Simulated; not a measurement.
# N2Zn2Li2, PBE: a self-consistent calculation at fixed positions

Program: an electronic-structure code (development build), plane waves with its own PAW datasets. The cell is strained, with displaced atoms. It was generated, and needn't be a real material.

## Input

Lengths are in Å, energies in eV and positions fractional. Keys for the starting density, mixing and convergence are left out.

```yaml
crystal:
  lattice:
    - [-2.444403, 4.790314, 2.484371]
    - [2.391242, 0.001481, 2.428248]
    - [2.396029, 2.372623, -0.003306]
  atoms:
    - { symbol: "N", position: [0.002009, 0.018556, 0.034059] }
    - { symbol: "N", position: [0.503631, 0.512895, 0.968968] }
    - { symbol: Zn, position: [0.368768, 0.130944, 0.76594] }
    - { symbol: Zn, position: [0.889461, 0.624312, 0.777513] }
    - { symbol: Li, position: [0.141142, 0.412679, 0.259664] }
    - { symbol: Li, position: [0.634432, 0.848459, 0.218436] }
kpoints:
  mp_grid: { grid: [3, 6, 6], shift: [0.0, 0.5, 0.0] }
magnetization:
  spin_polarized: false
scf:
  occupations: { method: fermi_dirac }
  lower_state_search: "off"
hamiltonian:
  pseudopotentials: { kind: paw }
  xc: pbe
basis:
  ecutwfc: 420
```

## Result

- Free energy: -7816.6074 eV per cell, -1302.7679 eV per atom (its zero depends on the PAW datasets)
- Energy extrapolated to zero smearing: -7816.6074 eV per cell
- Valence electrons: 40
- k-points at the start of the run: 54
- Spin: not polarised

Electrons near each atom are the smooth valence density's integral over a sphere (radii in Å: N 1.02, Zn 1.40, Li 1.40). The spheres may overlap, only waves up to 11 Å⁻¹ are summed, and the values aren't ionic charges.

| Atom | Electrons |
|---|---|
| N 1 | 4.90 |
| N 2 | 4.86 |
| Zn 3 | 11.83 |
| Zn 4 | 11.82 |
| Li 5 | 3.89 |
| Li 6 | 3.85 |

Long-wave Fourier components of the smooth valence density, as the integral over the cell of the density times exp(-iG·r), in electrons:

| h k l | d, Å | Re | Im |
|---|---|---|---|
| 1 0 0 | 5.628 | 0.84 | -1.02 |
| 0 1 0 | 2.920 | -0.77 | 0.20 |
| 0 1 1 | 2.889 | 0.50 | -0.38 |
| 1 0 1 | 2.872 | 0.94 | 0.04 |
| 2 0 0 | 2.814 | 6.86 | 12.3 |
| 0 0 1 | 2.778 | 8.84 | 12.3 |
| 1 1 1 | 2.773 | 3.61 | -13.2 |
| 1 -1 0 | 2.771 | 6.51 | -12.0 |
| 1 1 0 | 2.444 | -12.6 | 0.35 |
| 1 -1 -1 | 2.407 | -12.4 | -1.02 |
| 2 0 1 | 2.383 | -12.1 | 2.76 |
| 1 0 -1 | 2.230 | -0.43 | 0.98 |
| 2 1 1 | 2.217 | -1.11 | -3.05 |
| 2 -1 0 | 2.202 | -1.85 | -0.90 |

This state isn't known to be the ground state.
